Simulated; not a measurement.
# Sb2TeSe2, PBE: a self-consistent calculation at fixed positions

Program: an electronic-structure code (development build), plane waves with its own PAW datasets. The cell is strained, with displaced atoms. It was generated, and needn't be a real material.

## Input

Lengths are in Å, energies in eV and positions fractional. Keys for the starting density, mixing and convergence are left out.

```yaml
crystal:
  lattice:
    - [2.076078, 3.652945, 0.041666]
    - [-1.952365, 3.58152, 0.026347]
    - [-0.004611, -2.317601, 9.577295]
  atoms:
    - { symbol: Sb, position: [0.361985, 0.363884, 0.161181] }
    - { symbol: Sb, position: [0.581993, 0.615968, 0.784936] }
    - { symbol: Te, position: [0.180544, 0.196472, 0.643731] }
    - { symbol: Se, position: [0.752373, 0.801529, 0.372972] }
    - { symbol: Se, position: [0.020554, 0.968753, 0.008154] }
kpoints:
  mp_grid: { grid: [5, 5, 2], shift: [0.5, 0.5, 0.0] }
magnetization:
  spin_polarized: false
scf:
  occupations: { method: fermi_dirac }
  lower_state_search: "off"
hamiltonian:
  pseudopotentials: { kind: paw }
  xc: pbe
basis:
  ecutwfc: 420
```

## Result

- Free energy: -30886.4697 eV per cell, -6177.2939 eV per atom (its zero depends on the PAW datasets)
- Energy extrapolated to zero smearing: -30886.4485 eV per cell
- Valence electrons: 78
- k-points at the start of the run: 26
- Spin: not polarised

Electrons near each atom are the smooth valence density's integral over a sphere (radii in Å: Sb 1.40, Te 1.40, Se 1.40). The spheres may overlap, only waves up to 11 Å⁻¹ are summed, and the values aren't ionic charges.

| Atom | Electrons |
|---|---|
| Sb 1 | 12.86 |
| Sb 2 | 13.19 |
| Te 3 | 14.21 |
| Se 4 | 14.77 |
| Se 5 | 15.01 |

Long-wave Fourier components of the smooth valence density, as the integral over the cell of the density times exp(-iG·r), in electrons:

| h k l | d, Å | Re | Im |
|---|---|---|---|
| 0 0 1 | 9.598 | 5.74 | 1.75 |
| 0 0 2 | 4.799 | -5.60 | -5.42 |
| 1 1 -1 | 3.579 | -1.88 | -0.10 |
| 1 0 0 | 3.551 | 1.41 | -1.91 |
| 1 1 0 | 3.522 | -5.21 | -2.30 |
| 1 0 -1 | 3.453 | -1.20 | -6.50 |
| 0 1 0 | 3.443 | 5.02 | 2.74 |
| 0 1 -1 | 3.368 | -1.43 | 0.43 |
| 1 0 1 | 3.219 | 8.19 | -6.75 |
| 1 1 -2 | 3.206 | 9.52 | 8.65 |
| 0 0 3 | 3.200 | 13.6 | -13.6 |
| 0 1 1 | 3.127 | 4.95 | -4.00 |
| 1 1 1 | 3.088 | 46.4 | 10.7 |
| 1 0 -2 | 3.014 | 46.5 | 2.29 |

This state isn't known to be the ground state.
